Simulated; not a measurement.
# Cs2Ni2Br6, PBE: a self-consistent calculation at fixed positions

Program: an electronic-structure code (development build), plane waves with its own PAW datasets. The cell is disordered. It was generated, and needn't be a real material.

## Input

Lengths are in Å, energies in eV and positions fractional. Keys for the starting density, mixing and convergence are left out.

```yaml
crystal:
  lattice:
    - [7.687022, 0.958189, -0.881413]
    - [-0.077219, 7.371758, 0.106448]
    - [0.650112, 0.705299, 5.249583]
  atoms:
    - { symbol: Cs, position: [0.470418, 0.547173, 0.821365] }
    - { symbol: Cs, position: [0.847615, 0.290425, 0.359741] }
    - { symbol: Ni, position: [0.110502, 0.12597, 0.883847] }
    - { symbol: Ni, position: [0.290923, 0.324287, 0.373391] }
    - { symbol: Br, position: [0.651052, 0.950789, 0.125072] }
    - { symbol: Br, position: [0.020953, 0.515542, 0.806889] }
    - { symbol: Br, position: [0.869052, 0.866339, 0.748866] }
    - { symbol: Br, position: [0.436041, 0.025293, 0.727628] }
    - { symbol: Br, position: [0.108688, 0.751401, 0.1095] }
    - { symbol: Br, position: [0.318758, 0.970895, 0.277335] }
kpoints:
  mp_grid: { grid: [3, 3, 4], shift: [0.5, 0.0, 0.5] }
magnetization:
  spin_polarized: false
scf:
  occupations: { method: fermi_dirac }
  lower_state_search: "off"
hamiltonian:
  pseudopotentials: { kind: paw }
  xc: pbe
basis:
  ecutwfc: 420
```

## Result

- Free energy: -39717.7735 eV per cell, -3971.7773 eV per atom (its zero depends on the PAW datasets)
- Energy extrapolated to zero smearing: -39717.5771 eV per cell
- Valence electrons: 96
- k-points at the start of the run: 18
- Spin: not polarised

Electrons near each atom are the smooth valence density's integral over a sphere (radii in Å: Cs 1.40, Ni 1.38, Br 1.40). The spheres may overlap, only waves up to 11 Å⁻¹ are summed, and the values aren't ionic charges.

| Atom | Electrons |
|---|---|
| Cs 1 | 6.69 |
| Cs 2 | 6.69 |
| Ni 3 | 17.02 |
| Ni 4 | 16.99 |
| Br 5 | 6.06 |
| Br 6 | 6.08 |
| Br 7 | 6.09 |
| Br 8 | 6.06 |
| Br 9 | 6.06 |
| Br 10 | 6.06 |

Long-wave Fourier components of the smooth valence density, as the integral over the cell of the density times exp(-iG·r), in electrons:

| h k l | d, Å | Re | Im |
|---|---|---|---|
| 1 0 0 | 7.748 | 9.20 | -26.0 |
| 0 1 0 | 7.252 | 11.4 | -19.1 |
| 1 1 0 | 5.607 | -14.1 | -3.24 |
| 0 0 1 | 5.280 | 7.38 | 3.22 |
| 1 -1 0 | 5.029 | 19.4 | 3.90 |
| 0 1 1 | 4.593 | 5.56 | 14.7 |
| 1 0 1 | 4.382 | 6.62 | 9.85 |
| 1 0 -1 | 4.345 | 15.2 | -7.62 |
| 1 1 1 | 4.091 | 18.8 | -6.74 |
| 0 1 -1 | 4.004 | 17.2 | 4.22 |
| 2 0 0 | 3.874 | -4.42 | -0.37 |
| 1 -1 -1 | 3.824 | 1.57 | -7.74 |
| 1 1 -1 | 3.637 | -3.19 | -15.5 |
| 0 2 0 | 3.626 | 0.50 | 2.38 |

This state isn't known to be the ground state. Spin polarisation was switched off, and a magnetic state may lie much lower.
